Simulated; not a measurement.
# Br4Bi2Ag2, r2SCAN: a self-consistent calculation at fixed positions

Program: an electronic-structure code (development build), plane waves with its own PAW datasets. The cell is a known structure type with other elements put in, then strained and with its atoms displaced. It was generated, and needn't be a real material.

## Input

Lengths are in Å, energies in eV and positions fractional. Keys for the starting density, mixing and convergence are left out.

```yaml
crystal:
  lattice:
    - [-3.940101, 3.940748, 3.618829]
    - [3.939894, -3.940909, 3.618778]
    - [3.939775, 3.940583, -3.619004]
  atoms:
    - { symbol: Br, position: [0.680552, 0.181126, 0.856894] }
    - { symbol: Br, position: [0.18152, 0.314797, 0.508866] }
    - { symbol: Br, position: [0.316782, 0.819043, 0.138385] }
    - { symbol: Br, position: [0.804291, 0.680547, 0.503307] }
    - { symbol: Bi, position: [0.253109, 0.252457, 0.005662] }
    - { symbol: Bi, position: [0.762499, 0.756353, 0.98955] }
    - { symbol: Ag, position: [0.249456, 0.745663, 0.502102] }
    - { symbol: Ag, position: [0.753745, 0.252788, 0.505785] }
kpoints:
  mp_grid: { grid: [4, 4, 3], shift: [0.5, 0.5, 0.5] }
magnetization:
  spin_polarized: false
scf:
  occupations: { method: fermi_dirac }
  lower_state_search: "off"
hamiltonian:
  pseudopotentials: { kind: paw }
  xc: r2scan
basis:
  ecutwfc: 500
```

## Result

- Free energy: -51202.4800 eV per cell, -6400.3100 eV per atom (its zero depends on the PAW datasets)
- Energy extrapolated to zero smearing: -51202.4084 eV per cell
- Valence electrons: 96
- k-points at the start of the run: 24
- Spin: not polarised

Electrons near each atom are the smooth valence density's integral over a sphere (radii in Å: Br 1.40, Bi 1.40, Ag 1.40). The spheres may overlap, only waves up to 11 Å⁻¹ are summed, and the values aren't ionic charges.

| Atom | Electrons |
|---|---|
| Br 1 | 6.08 |
| Br 2 | 6.07 |
| Br 3 | 6.06 |
| Br 4 | 6.05 |
| Bi 5 | 12.58 |
| Bi 6 | 12.58 |
| Ag 7 | 17.91 |
| Ag 8 | 17.95 |

Long-wave Fourier components of the smooth valence density, as its integral over the cell times exp(-iG·r), in electrons:

| h k l | d, Å | Re | Im |
|---|---|---|---|
| 1 -1 0 | 5.573 | -12.6 | 0.12 |
| 0 0 1 | 5.572 | -13.2 | 1.70 |
| 0 1 -1 | 5.331 | 1.38 | 0.24 |
| 1 0 0 | 5.331 | 0.73 | 0.10 |
| 1 0 -1 | 5.330 | 2.36 | -0.50 |
| 0 1 0 | 5.330 | -0.32 | -0.09 |
| 1 -1 1 | 3.941 | 38.2 | -1.39 |
| 1 -1 -1 | 3.940 | 38.5 | -0.78 |
| 1 1 -1 | 3.619 | -31.4 | 1.82 |
| 1 -2 1 | 3.169 | 8.82 | -0.01 |
| 2 -1 0 | 3.169 | 9.06 | 0.43 |
| 0 1 -2 | 3.169 | -6.52 | -0.15 |
| 1 0 1 | 3.169 | -9.30 | -0.13 |
| 2 -1 -1 | 3.168 | -7.17 | -0.79 |

This state isn't known to be the ground state.
